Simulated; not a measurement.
# Ag3Tb3Sn3, revPBE: a self-consistent calculation at fixed positions

Program: an electronic-structure code (development build), plane waves with its own PAW datasets. The cell is a known structure type with other elements put in, at an estimated volume. It was generated, and needn't be a real material.

## Input

Lengths are in Å, energies in eV and positions fractional. Keys for the starting density, mixing and convergence are left out.

```yaml
crystal:
  lattice:
    - [7.529164, 0.0, 0.0]
    - [-3.764582, 6.520447, 0.0]
    - [0.0, 0.0, 4.357699]
  atoms:
    - { symbol: Ag, position: [0.0, 0.0, 0.0] }
    - { symbol: Tb, position: [0.5867, 0.0, 0.0] }
    - { symbol: Tb, position: [0.4133, 0.4133, 0.0] }
    - { symbol: Tb, position: [0.0, 0.5867, 0.0] }
    - { symbol: Sn, position: [0.2467, 0.0, 0.5] }
    - { symbol: Sn, position: [0.7533, 0.7533, 0.5] }
    - { symbol: Sn, position: [0.0, 0.2467, 0.5] }
    - { symbol: Ag, position: [0.3333, 0.6667, 0.5] }
    - { symbol: Ag, position: [0.6667, 0.3333, 0.5] }
kpoints:
  mp_grid: { grid: [3, 3, 4], shift: [0.0, 0.0, 0.0] }
magnetization:
  spin_polarized: false
scf:
  occupations: { method: fermi_dirac }
  lower_state_search: "off"
hamiltonian:
  pseudopotentials: { kind: paw }
  xc: revpbe
basis:
  ecutwfc: 420
```

## Result

- Free energy: -70723.6157 eV per cell, -7858.1795 eV per atom (its zero depends on the PAW datasets)
- Energy extrapolated to zero smearing: -70722.3170 eV per cell
- Valence electrons: 156
- k-points at the start of the run: 12
- Spin: not polarised

Electrons near each atom are the smooth valence density's integral over a sphere (radii in Å: Ag 1.40, Tb 1.40, Sn 1.40). The spheres may overlap, only waves up to 11 Å⁻¹ are summed, and the values aren't ionic charges.

| Atom | Electrons |
|---|---|
| Ag 1 | 18.23 |
| Tb 2 | 16.84 |
| Tb 3 | 16.84 |
| Tb 4 | 16.84 |
| Sn 5 | 12.31 |
| Sn 6 | 12.31 |
| Sn 7 | 12.31 |
| Ag 8 | 18.18 |
| Ag 9 | 18.18 |

Long-wave Fourier components of the smooth valence density, as the integral over the cell of the density times exp(-iG·r), in electrons:

| h k l | d, Å | Re | Im |
|---|---|---|---|
| 1 -1 0 | 6.520 | 0.84 | 0.00 |
| 0 1 0 | 6.520 | 0.86 | 0.00 |
| 1 0 0 | 6.520 | 0.86 | 0.00 |
| 0 0 1 | 4.358 | -3.36 | 0.00 |
| 1 -2 0 | 3.765 | 17.4 | 7.02 |
| 2 -1 0 | 3.765 | 17.4 | -7.02 |
| 1 1 0 | 3.765 | 17.4 | 7.02 |
| 1 -1 1 | 3.623 | 9.23 | 0.00 |
| 1 -1 -1 | 3.623 | 9.23 | 0.00 |
| 0 1 1 | 3.623 | 9.23 | 0.00 |
| 0 1 -1 | 3.623 | 9.23 | 0.00 |
| 1 0 1 | 3.623 | 9.23 | 0.00 |
| 1 0 -1 | 3.623 | 9.23 | 0.00 |
| 2 -2 0 | 3.260 | 15.0 | 0.00 |

This state isn't known to be the ground state. Spin polarisation was switched off, and a magnetic state may lie much lower.
